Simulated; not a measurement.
# LaPd2Si2, a composed functional: a self-consistent calculation at fixed positions

Program: an electronic-structure code (development build), plane waves with its own PAW datasets. The cell matches entry 1538949 of the Crystallography Open Database, at 1.024 times its volume per atom.

## Input

Lengths are in Å, energies in eV and positions fractional. Keys for the starting density, mixing and convergence are left out.

```yaml
crystal:
  lattice:
    - [-2.16019398, 2.16019398, 4.98165126]
    - [2.16019398, -2.16019398, 4.98165126]
    - [2.16019398, 2.16019398, -4.98165126]
  atoms:
    - { symbol: La, position: [0.0, 0.0, 0.0] }
    - { symbol: Pd, position: [0.75, 0.25, 0.5] }
    - { symbol: Pd, position: [0.25, 0.75, 0.5] }
    - { symbol: Si, position: [0.375, 0.375, 0.0] }
    - { symbol: Si, position: [0.625, 0.625, 0.0] }
kpoints:
  mp_grid: { grid: [5, 5, 6], shift: [0.0, 0.0, 0.0] }
magnetization:
  spin_polarized: false
scf:
  occupations: { method: fermi_dirac }
  lower_state_search: "off"
hamiltonian:
  pseudopotentials: { kind: paw }
  xc: { exchange: pbe, correlation: pbe }
basis:
  ecutwfc: 420
```

## Result

- Free energy: -21472.1049 eV per cell, -4294.4210 eV per atom (its zero depends on the PAW datasets)
- Energy extrapolated to zero smearing: -21472.0606 eV per cell
- Valence electrons: 55
- k-points at the start of the run: 48
- Spin: not polarised

Electrons near each atom are the smooth valence density's integral over a sphere (radii in Å: La 1.40, Pd 1.40, Si 1.40). The spheres may overlap, only waves up to 11 Å⁻¹ are summed, and the values aren't ionic charges.

| Atom | Electrons |
|---|---|
| La 1 | 8.19 |
| Pd 2 | 17.48 |
| Pd 3 | 17.48 |
| Si 4 | 3.53 |
| Si 5 | 3.53 |

Long-wave Fourier components of the smooth valence density, as its integral over the cell times exp(-iG·r), in electrons:

| h k l | d, Å | Re | Im |
|---|---|---|---|
| 1 1 -1 | 4.982 | -23.1 | 0.00 |
| 0 1 0 | 3.964 | 3.14 | 0.00 |
| 0 1 -1 | 3.964 | 3.13 | 0.00 |
| 1 0 0 | 3.964 | 3.14 | 0.00 |
| 1 0 -1 | 3.964 | 3.13 | 0.00 |
| 0 0 1 | 3.055 | -17.3 | 0.00 |
| 1 -1 0 | 3.055 | -17.3 | 0.00 |
| 1 2 -2 | 2.633 | 4.01 | 0.00 |
| 1 2 -1 | 2.633 | 4.01 | 0.00 |
| 2 1 -2 | 2.633 | 4.01 | 0.00 |
| 2 1 -1 | 2.633 | 4.01 | 0.00 |
| 0 2 -1 | 2.604 | 23.5 | 0.00 |
| 1 1 0 | 2.604 | 23.5 | 0.00 |
| 1 1 -2 | 2.604 | 23.5 | 0.00 |

This state isn't known to be the ground state.
